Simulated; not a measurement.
# Cs2Au2O4, PBE: a self-consistent calculation at fixed positions

Program: an electronic-structure code (development build), plane waves with its own PAW datasets. The cell is a known structure type with other elements put in, then strained and with its atoms displaced. It was generated, and needn't be a real material.

## Input

Lengths are in Å, energies in eV and positions fractional. Keys for the starting density, mixing and convergence are left out.

```yaml
crystal:
  lattice:
    - [4.710633, -0.039236, -0.045556]
    - [2.408233, -6.40577, 0.028844]
    - [0.059543, 0.050027, -6.306969]
  atoms:
    - { symbol: Cs, position: [0.314645, 0.381897, 0.750123] }
    - { symbol: Cs, position: [0.676499, 0.63107, 0.236246] }
    - { symbol: Au, position: [0.99442, 0.008914, 0.752235] }
    - { symbol: Au, position: [0.995365, 0.992937, 0.241432] }
    - { symbol: O, position: [0.111011, 0.762043, 0.005466] }
    - { symbol: O, position: [0.887209, 0.23496, 0.494513] }
    - { symbol: O, position: [0.864771, 0.245112, 0.992874] }
    - { symbol: O, position: [0.111586, 0.781693, 0.500674] }
kpoints:
  mp_grid: { grid: [4, 3, 3], shift: [0.0, 0.0, 0.0] }
magnetization:
  spin_polarized: false
scf:
  occupations: { method: fermi_dirac }
  lower_state_search: "off"
hamiltonian:
  pseudopotentials: { kind: paw }
  xc: pbe
basis:
  ecutwfc: 420
```

## Result

- Free energy: -39904.9286 eV per cell, -4988.1161 eV per atom (its zero depends on the PAW datasets)
- Energy extrapolated to zero smearing: -39904.9250 eV per cell
- Valence electrons: 80
- k-points at the start of the run: 19
- Spin: not polarised

Electrons near each atom are the smooth valence density's integral over a sphere (radii in Å: Cs 1.40, Au 1.40, O 0.95). The spheres may overlap, only waves up to 11 Å⁻¹ are summed, and the values aren't ionic charges.

| Atom | Electrons |
|---|---|
| Cs 1 | 6.72 |
| Cs 2 | 6.73 |
| Au 3 | 17.76 |
| Au 4 | 17.78 |
| O 5 | 5.50 |
| O 6 | 5.46 |
| O 7 | 5.48 |
| O 8 | 5.49 |

Long-wave Fourier components of the smooth valence density, as the integral over the cell of the density times exp(-iG·r), in electrons:

| h k l | d, Å | Re | Im |
|---|---|---|---|
| 0 1 0 | 6.385 | 26.1 | 0.08 |
| 0 0 1 | 6.306 | 1.72 | -0.07 |
| 0 1 -1 | 4.523 | -9.59 | 0.76 |
| 0 1 1 | 4.450 | 8.87 | 0.09 |
| 1 1 0 | 4.443 | 41.9 | 0.86 |
| 1 0 0 | 4.395 | 40.8 | 1.43 |
| 1 1 1 | 3.654 | -5.89 | 0.56 |
| 1 0 1 | 3.646 | 7.66 | 0.99 |
| 1 1 -1 | 3.611 | 7.02 | 0.37 |
| 1 0 -1 | 3.566 | -6.86 | 0.72 |
| 0 2 0 | 3.192 | 6.18 | 1.06 |
| 1 2 0 | 3.185 | 19.4 | 0.48 |
| 0 0 2 | 3.153 | -12.3 | -1.15 |
| 1 -1 0 | 3.132 | 19.2 | 0.47 |

This state isn't known to be the ground state.
